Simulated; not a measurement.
# SeS, a composed functional: a self-consistent calculation at fixed positions

Program: an electronic-structure code (development build), plane waves with its own PAW datasets. The cell is a known structure type with other elements put in, at an estimated volume. It was generated, and needn't be a real material.

## Input

Lengths are in Å, energies in eV and positions fractional. Keys for the starting density, mixing and convergence are left out.

```yaml
crystal:
  lattice:
    - [0.0, 2.784177, 2.784177]
    - [2.784177, 0.0, 2.784177]
    - [2.784177, 2.784177, 0.0]
  atoms:
    - { symbol: Se, position: [0.0, 0.0, 0.0] }
    - { symbol: S, position: [0.5, 0.5, 0.5] }
kpoints:
  mp_grid: { grid: [6, 6, 6], shift: [0.0, 0.0, 0.0] }
magnetization:
  spin_polarized: false
scf:
  occupations: { method: tetrahedron }
  lower_state_search: "off"
hamiltonian:
  pseudopotentials: { kind: paw }
  xc: { exchange: { slater: 0.1, rpw86: 0.9 }, correlation: pbe }
basis:
  ecutwfc: 420
```

## Result

- Free energy: -6396.0357 eV per cell, -3198.0179 eV per atom (its zero depends on the PAW datasets)
- Valence electrons: 22
- k-points at the start of the run: 16
- Spin: not polarised

Electrons near each atom are the smooth valence density's integral over a sphere (radii in Å: Se 1.40, S 1.32). The spheres may overlap, only waves up to 11 Å⁻¹ are summed, and the values aren't ionic charges.

| Atom | Electrons |
|---|---|
| Se 1 | 14.63 |
| S 2 | 5.00 |

Long-wave Fourier components of the smooth valence density, as its integral over the cell times exp(-iG·r), in electrons:

| h k l | d, Å | Re | Im |
|---|---|---|---|
| 0 0 1 | 3.215 | 8.41 | 0.00 |
| 0 1 0 | 3.215 | 8.41 | 0.00 |
| 1 0 0 | 3.215 | 8.41 | 0.00 |
| 1 1 1 | 3.215 | 8.41 | 0.00 |
| 0 1 1 | 2.784 | 12.5 | 0.00 |
| 1 0 1 | 2.784 | 12.5 | 0.00 |
| 1 1 0 | 2.784 | 12.5 | 0.00 |
| 0 1 -1 | 1.969 | 8.38 | 0.00 |
| 1 0 -1 | 1.969 | 8.38 | 0.00 |
| 1 1 2 | 1.969 | 8.38 | 0.00 |
| 1 2 1 | 1.969 | 8.38 | 0.00 |
| 1 -1 0 | 1.969 | 8.38 | 0.00 |
| 2 1 1 | 1.969 | 8.38 | 0.00 |
| 0 1 2 | 1.679 | 6.24 | 0.00 |

This state isn't known to be the ground state.
